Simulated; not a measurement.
# NClCa2, r2SCAN: a self-consistent calculation at fixed positions

Program: an electronic-structure code (development build), plane waves with its own PAW datasets. The cell is a known structure type with other elements put in, at an estimated volume. It was generated, and needn't be a real material.

## Input

Lengths are in Å, energies in eV and positions fractional. Keys for the starting density, mixing and convergence are left out.

```yaml
crystal:
  lattice:
    - [1.852666, 3.208906, 0.0]
    - [-1.852666, 3.208906, 0.0]
    - [0.0, -2.13927, 6.637601]
  atoms:
    - { symbol: "N", position: [0.5, 0.5, 0.5] }
    - { symbol: Cl, position: [0.0, 0.0, 0.0] }
    - { symbol: Ca, position: [0.2308, 0.2308, 0.6924] }
    - { symbol: Ca, position: [0.7692, 0.7692, 0.3076] }
kpoints:
  mp_grid: { grid: [6, 6, 3], shift: [0.0, 0.0, 0.5] }
magnetization:
  spin_polarized: false
scf:
  occupations: { method: fermi_dirac, width: 0.0645 }
  lower_state_search: "off"
hamiltonian:
  pseudopotentials: { kind: paw }
  xc: r2scan
basis:
  ecutwfc: 500
```

## Result

- Free energy: -5118.9196 eV per cell, -1279.7299 eV per atom (its zero depends on the PAW datasets)
- Energy extrapolated to zero smearing: -5118.9196 eV per cell
- Valence electrons: 32
- k-points at the start of the run: 34
- Spin: not polarised

Electrons near each atom are the smooth valence density's integral over a sphere (radii in Å: N 1.02, Cl 1.28, Ca 1.40). The spheres may overlap, only waves up to 11 Å⁻¹ are summed, and the values aren't ionic charges.

| Atom | Electrons |
|---|---|
| N 1 | 4.73 |
| Cl 2 | 6.28 |
| Ca 3 | 8.52 |
| Ca 4 | 8.52 |

Long-wave Fourier components of the smooth valence density, as its integral over the cell times exp(-iG·r), in electrons:

| h k l | d, Å | Re | Im |
|---|---|---|---|
| 0 0 1 | 6.638 | -4.93 | 0.00 |
| 0 0 2 | 3.319 | -1.17 | 0.00 |
| 1 1 -1 | 3.168 | 1.43 | 0.00 |
| 0 1 0 | 3.168 | 1.43 | 0.00 |
| 1 0 0 | 3.168 | 1.43 | 0.00 |
| 0 1 -1 | 3.054 | -3.84 | 0.00 |
| 1 1 0 | 3.054 | -3.84 | 0.00 |
| 1 0 -1 | 3.054 | -3.84 | 0.00 |
| 0 1 1 | 2.697 | 15.3 | 0.00 |
| 1 1 -2 | 2.697 | 15.3 | 0.00 |
| 1 0 1 | 2.697 | 15.3 | 0.00 |
| 0 1 -2 | 2.499 | 5.10 | 0.00 |
| 1 1 1 | 2.499 | 5.10 | 0.00 |
| 1 0 -2 | 2.499 | 5.10 | 0.00 |

This state isn't known to be the ground state.
